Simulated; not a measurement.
# NaScF2, r2SCAN: a self-consistent calculation at fixed positions

Program: an electronic-structure code (development build), plane waves with its own PAW datasets. The cell is a known structure type with other elements put in, then strained and with its atoms displaced. It was generated, and needn't be a real material.

## Input

Lengths are in Å, energies in eV and positions fractional. Keys for the starting density, mixing and convergence are left out.

```yaml
crystal:
  lattice:
    - [3.522504, 0.024893, 0.01356]
    - [-1.739694, 3.046619, -0.017705]
    - [-1.72994, 0.984797, 6.203395]
  atoms:
    - { symbol: Na, position: [0.976309, 0.99085, 0.976933] }
    - { symbol: Sc, position: [0.514094, 0.51534, 0.494233] }
    - { symbol: F, position: [0.175377, 0.859329, 0.679445] }
    - { symbol: F, position: [0.786638, 0.166451, 0.295634] }
kpoints:
  mp_grid: { grid: [6, 6, 3], shift: [0.5, 0.0, 0.5] }
magnetization:
  spin_polarized: false
scf:
  occupations: { method: fermi_dirac, width: 0.0166 }
  lower_state_search: "off"
hamiltonian:
  pseudopotentials: { kind: paw }
  xc: r2scan
basis:
  ecutwfc: 500
```

## Result

- Free energy: -5252.0717 eV per cell, -1313.0179 eV per atom (its zero depends on the PAW datasets)
- Energy extrapolated to zero smearing: -5252.0692 eV per cell
- Valence electrons: 34
- k-points at the start of the run: 54
- Spin: not polarised

Electrons near each atom are the smooth valence density's integral over a sphere (radii in Å: Na 1.40, Sc 1.40, F 0.96). The spheres may overlap, only waves up to 11 Å⁻¹ are summed, and the values aren't ionic charges.

| Atom | Electrons |
|---|---|
| Na 1 | 8.25 |
| Sc 2 | 9.50 |
| F 3 | 6.73 |
| F 4 | 6.71 |

Long-wave Fourier components of the smooth valence density, as its integral over the cell times exp(-iG·r), in electrons:

| h k l | d, Å | Re | Im |
|---|---|---|---|
| 0 0 1 | 6.214 | -5.93 | 0.47 |
| 0 0 2 | 3.107 | 4.76 | 1.10 |
| 1 0 0 | 3.032 | 4.02 | 2.03 |
| 0 1 0 | 3.022 | 6.56 | 0.47 |
| 1 -1 -1 | 2.990 | -5.67 | -0.94 |
| 1 0 -1 | 2.914 | 1.84 | -1.20 |
| 0 1 1 | 2.900 | 2.10 | 0.96 |
| 1 -1 0 | 2.894 | 6.54 | -0.59 |
| 1 0 1 | 2.568 | 18.9 | 2.99 |
| 0 1 -1 | 2.566 | 17.3 | -2.16 |
| 1 -1 -2 | 2.531 | 21.0 | -1.14 |
| 1 0 -2 | 2.367 | 4.34 | -0.13 |
| 1 -1 1 | 2.365 | 9.48 | 3.68 |
| 0 1 2 | 2.356 | 1.59 | 2.22 |

This state isn't known to be the ground state.
